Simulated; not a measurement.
# O2Ni2Si4NaF, a composed functional: a self-consistent calculation at fixed positions

Program: an electronic-structure code (development build), plane waves with its own PAW datasets. The cell is a stack of two films. It was generated, and needn't be a real material.

## Input

Lengths are in Å, energies in eV and positions fractional. Keys for the starting density, mixing and convergence are left out.

```yaml
crystal:
  lattice:
    - [4.068901, 0.019069, -0.040895]
    - [0.015936, 3.420983, 0.039534]
    - [-0.095791, 0.110811, 9.764853]
  atoms:
    - { symbol: O, position: [0.261487, 0.3632, 0.049639] }
    - { symbol: O, position: [0.745741, 0.354663, 0.342819] }
    - { symbol: Ni, position: [0.254698, 0.865076, 0.445418] }
    - { symbol: Ni, position: [0.745176, 0.35286, 0.65484] }
    - { symbol: Si, position: [0.260757, 0.822158, 0.256945] }
    - { symbol: Si, position: [0.760533, 0.84307, 0.151524] }
    - { symbol: Si, position: [0.289057, 0.340851, 0.552631] }
    - { symbol: Si, position: [0.75504, 0.829317, 0.556352] }
    - { symbol: Na, position: [0.772784, 0.695279, 0.854084] }
    - { symbol: F, position: [0.272323, 0.715544, 0.840141] }
kpoints:
  mp_grid: { grid: [5, 5, 2], shift: [0.5, 0.0, 0.0] }
magnetization:
  spin_polarized: false
scf:
  occupations: { method: fermi_dirac }
  lower_state_search: "off"
hamiltonian:
  pseudopotentials: { kind: paw }
  xc:
    exchange: { pbe: { weight: 1.0, kappa: 0.795, mu: 0.1762 } }
    correlation: pbesol
basis:
  ecutwfc: 420
```

## Result

- Free energy: -17585.7609 eV per cell, -1758.5761 eV per atom (its zero depends on the PAW datasets)
- Energy extrapolated to zero smearing: -17585.6943 eV per cell
- Valence electrons: 80
- k-points at the start of the run: 26
- Spin: not polarised

Electrons near each atom are the smooth valence density's integral over a sphere (radii in Å: O 0.95, Ni 1.38, Si 1.40, Na 1.40, F 0.96). The spheres may overlap, only waves up to 11 Å⁻¹ are summed, and the values aren't ionic charges.

| Atom | Electrons |
|---|---|
| O 1 | 5.29 |
| O 2 | 5.38 |
| Ni 3 | 18.87 |
| Ni 4 | 18.52 |
| Si 5 | 4.09 |
| Si 6 | 3.03 |
| Si 7 | 4.48 |
| Si 8 | 4.62 |
| Na 9 | 8.70 |
| F 10 | 6.65 |

Long-wave Fourier components of the smooth valence density, as its integral over the cell times exp(-iG·r), in electrons:

| h k l | d, Å | Re | Im |
|---|---|---|---|
| 0 0 1 | 9.761 | -19.7 | 10.5 |
| 0 0 2 | 4.881 | 4.70 | 5.31 |
| 1 0 0 | 4.068 | -1.72 | 0.91 |
| 1 0 -1 | 3.782 | 16.7 | 0.16 |
| 1 0 1 | 3.729 | -14.6 | 0.05 |
| 0 1 0 | 3.420 | -7.45 | 6.87 |
| 0 0 3 | 3.254 | -0.56 | -6.83 |
| 0 1 1 | 3.251 | -6.18 | -8.40 |
| 0 1 -1 | 3.205 | -7.56 | 13.3 |
| 1 0 -2 | 3.156 | -15.4 | -20.6 |
| 1 0 2 | 3.095 | 14.4 | -19.3 |
| 0 1 2 | 2.832 | -16.1 | 13.9 |
| 0 1 -2 | 2.771 | 33.4 | -3.37 |
| 1 1 0 | 2.631 | 18.1 | -15.7 |

This state isn't known to be the ground state.
